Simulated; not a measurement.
# Mo2Pt4Si6B, BLYP: a self-consistent calculation at fixed positions

Program: an electronic-structure code (development build), plane waves with its own PAW datasets. The cell is a crystal's, with a point defect. It was generated, and needn't be a real material.

## Input

Lengths are in Å, energies in eV and positions fractional. Keys for the starting density, mixing and convergence are left out.

```yaml
crystal:
  lattice:
    - [3.464137, -0.021627, 0.009487]
    - [-0.056799, 9.155184, 0.150955]
    - [0.014927, 0.090439, 5.592173]
  atoms:
    - { symbol: Mo, position: [0.972976, 0.598386, 0.983458] }
    - { symbol: Mo, position: [0.979565, 0.390911, 0.502055] }
    - { symbol: Pt, position: [0.474438, 0.015616, 0.999038] }
    - { symbol: Pt, position: [0.466239, 0.963645, 0.519325] }
    - { symbol: Pt, position: [0.020309, 0.287151, 0.003809] }
    - { symbol: Pt, position: [0.99605, 0.71321, 0.523935] }
    - { symbol: Si, position: [0.473066, 0.226883, 0.682995] }
    - { symbol: Si, position: [0.514764, 0.775027, 0.178653] }
    - { symbol: Si, position: [0.512282, 0.427873, 0.164436] }
    - { symbol: Si, position: [0.474393, 0.560911, 0.664726] }
    - { symbol: Si, position: [0.998173, 0.136036, 0.34435] }
    - { symbol: Si, position: [0.002088, 0.882002, 0.854985] }
    - { symbol: B, position: [0.014824, 0.895702, 0.290233] }
kpoints:
  mp_grid: { grid: [5, 2, 3], shift: [0.5, 0.5, 0.5] }
magnetization:
  spin_polarized: false
scf:
  occupations: { method: fermi_dirac }
  lower_state_search: "off"
hamiltonian:
  pseudopotentials: { kind: paw }
  xc: blyp
basis:
  ecutwfc: 420
```

## Result

- Free energy: -64126.9145 eV per cell, -4932.8396 eV per atom (its zero depends on the PAW datasets)
- Energy extrapolated to zero smearing: -64126.8411 eV per cell
- Valence electrons: 127
- k-points at the start of the run: 15
- Spin: not polarised

Electrons near each atom are the smooth valence density's integral over a sphere (radii in Å: Mo 1.40, Pt 1.40, Si 1.40, B 1.15). The spheres may overlap, only waves up to 11 Å⁻¹ are summed, and the values aren't ionic charges.

| Atom | Electrons |
|---|---|
| Mo 1 | 12.98 |
| Mo 2 | 13.04 |
| Pt 3 | 17.48 |
| Pt 4 | 17.46 |
| Pt 5 | 17.45 |
| Pt 6 | 17.55 |
| Si 7 | 3.77 |
| Si 8 | 3.98 |
| Si 9 | 4.03 |
| Si 10 | 4.10 |
| Si 11 | 3.88 |
| Si 12 | 4.19 |
| B 13 | 3.24 |

Long-wave Fourier components of the smooth valence density, as its integral over the cell times exp(-iG·r), in electrons:

| h k l | d, Å | Re | Im |
|---|---|---|---|
| 0 1 0 | 9.151 | 6.51 | 2.64 |
| 0 0 1 | 5.590 | -0.09 | 2.95 |
| 0 1 1 | 4.841 | -2.55 | -18.3 |
| 0 1 -1 | 4.702 | 2.06 | -15.6 |
| 0 2 0 | 4.575 | 6.02 | 6.32 |
| 0 2 1 | 3.599 | 5.31 | -10.8 |
| 0 2 -1 | 3.485 | -0.88 | -11.3 |
| 1 0 0 | 3.464 | 16.6 | -3.53 |
| 1 -1 0 | 3.253 | -34.3 | -5.10 |
| 1 1 0 | 3.226 | -37.3 | -6.97 |
| 0 3 0 | 3.050 | 35.3 | 5.93 |
| 1 0 1 | 2.952 | -0.09 | -0.96 |
| 1 0 -1 | 2.937 | -1.01 | -0.03 |
| 1 -1 -1 | 2.819 | -1.06 | 11.1 |

This state isn't known to be the ground state.
